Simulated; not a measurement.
# Cl2B2O2H10, r2SCAN: a self-consistent calculation at fixed positions

Program: an electronic-structure code (development build), plane waves with its own PAW datasets. The cell is a known structure type with other elements put in, at an estimated volume, with no exact symmetry. It was generated, and needn't be a real material.

## Input

Lengths are in Å, energies in eV and positions fractional. Keys for the starting density, mixing and convergence are left out.

```yaml
crystal:
  lattice:
    - [3.36182841, 2.96653784, 0.00202159]
    - [3.35923177, -2.96359933, 0.00135563]
    - [-0.00417755, -0.00093175, -8.30545543]
  atoms:
    - { symbol: Cl, position: [0.650694, 0.333942, 0.157655] }
    - { symbol: Cl, position: [0.351013, 0.656874, 0.653555] }
    - { symbol: B, position: [0.851753, 0.146212, 0.975517] }
    - { symbol: B, position: [0.146667, 0.854677, 0.473354] }
    - { symbol: O, position: [0.104683, 0.897626, 0.045919] }
    - { symbol: O, position: [0.884202, 0.095461, 0.548155] }
    - { symbol: H, position: [0.962675, 0.31007, 0.907965] }
    - { symbol: H, position: [0.027928, 0.681312, 0.405487] }
    - { symbol: H, position: [0.681273, 0.024409, 0.906219] }
    - { symbol: H, position: [0.321045, 0.975217, 0.406959] }
    - { symbol: H, position: [0.206369, 0.793434, 0.951919] }
    - { symbol: H, position: [0.787103, 0.205637, 0.449967] }
    - { symbol: H, position: [0.01629, 0.744335, 0.118454] }
    - { symbol: H, position: [0.990479, 0.251853, 0.614077] }
    - { symbol: H, position: [0.248222, 0.982036, 0.112496] }
    - { symbol: H, position: [0.750406, 0.014488, 0.620609] }
kpoints:
  mp_grid: { grid: [4, 4, 2], shift: [0.5, 0.5, 0.5] }
magnetization:
  spin_polarized: false
scf:
  occupations: { method: gaussian, width: 0.056 }
  lower_state_search: "off"
hamiltonian:
  pseudopotentials: { kind: paw }
  xc: r2scan
basis:
  ecutwfc: 500
```

## Result

- Free energy: -3771.0944 eV per cell, -235.6934 eV per atom (its zero depends on the PAW datasets)
- Energy extrapolated to zero smearing: -3771.0898 eV per cell
- Valence electrons: 42
- k-points at the start of the run: 16
- Spin: not polarised

Electrons near each atom are the smooth valence density's integral over a sphere (radii in Å: Cl 1.28, B 1.15, O 0.95, H 0.66). The spheres may overlap, only waves up to 11 Å⁻¹ are summed, and the values aren't ionic charges.

| Atom | Electrons |
|---|---|
| Cl 1 | 6.29 |
| Cl 2 | 6.28 |
| B 3 | 3.73 |
| B 4 | 3.61 |
| O 5 | 6.20 |
| O 6 | 6.16 |
| H 7 | 0.89 |
| H 8 | 0.85 |
| H 9 | 0.85 |
| H 10 | 0.84 |
| H 11 | 0.96 |
| H 12 | 0.89 |
| H 13 | 0.88 |
| H 14 | 0.84 |
| H 15 | 1.04 |
| H 16 | 1.05 |

Long-wave Fourier components of the smooth valence density, as its integral over the cell times exp(-iG·r), in electrons:

| h k l | d, Å | Re | Im |
|---|---|---|---|
| 0 0 1 | 8.306 | -0.10 | -0.05 |
| 1 0 0 | 4.449 | 6.88 | 0.36 |
| 0 1 0 | 4.445 | 7.93 | -0.01 |
| 0 0 2 | 4.153 | 10.9 | -12.0 |
| 1 0 -1 | 3.923 | -2.09 | 0.60 |
| 1 0 1 | 3.920 | 2.71 | 0.52 |
| 0 1 -1 | 3.920 | 2.95 | -1.16 |
| 0 1 1 | 3.918 | -2.72 | -1.19 |
| 1 1 0 | 3.361 | 20.6 | 0.71 |
| 1 1 -1 | 3.116 | -0.26 | -0.32 |
| 1 1 1 | 3.114 | 0.40 | -0.28 |
| 1 0 -2 | 3.037 | 9.08 | -0.62 |
| 0 1 -2 | 3.035 | 9.40 | 0.10 |
| 1 0 2 | 3.034 | 9.27 | 0.64 |

This state isn't known to be the ground state.
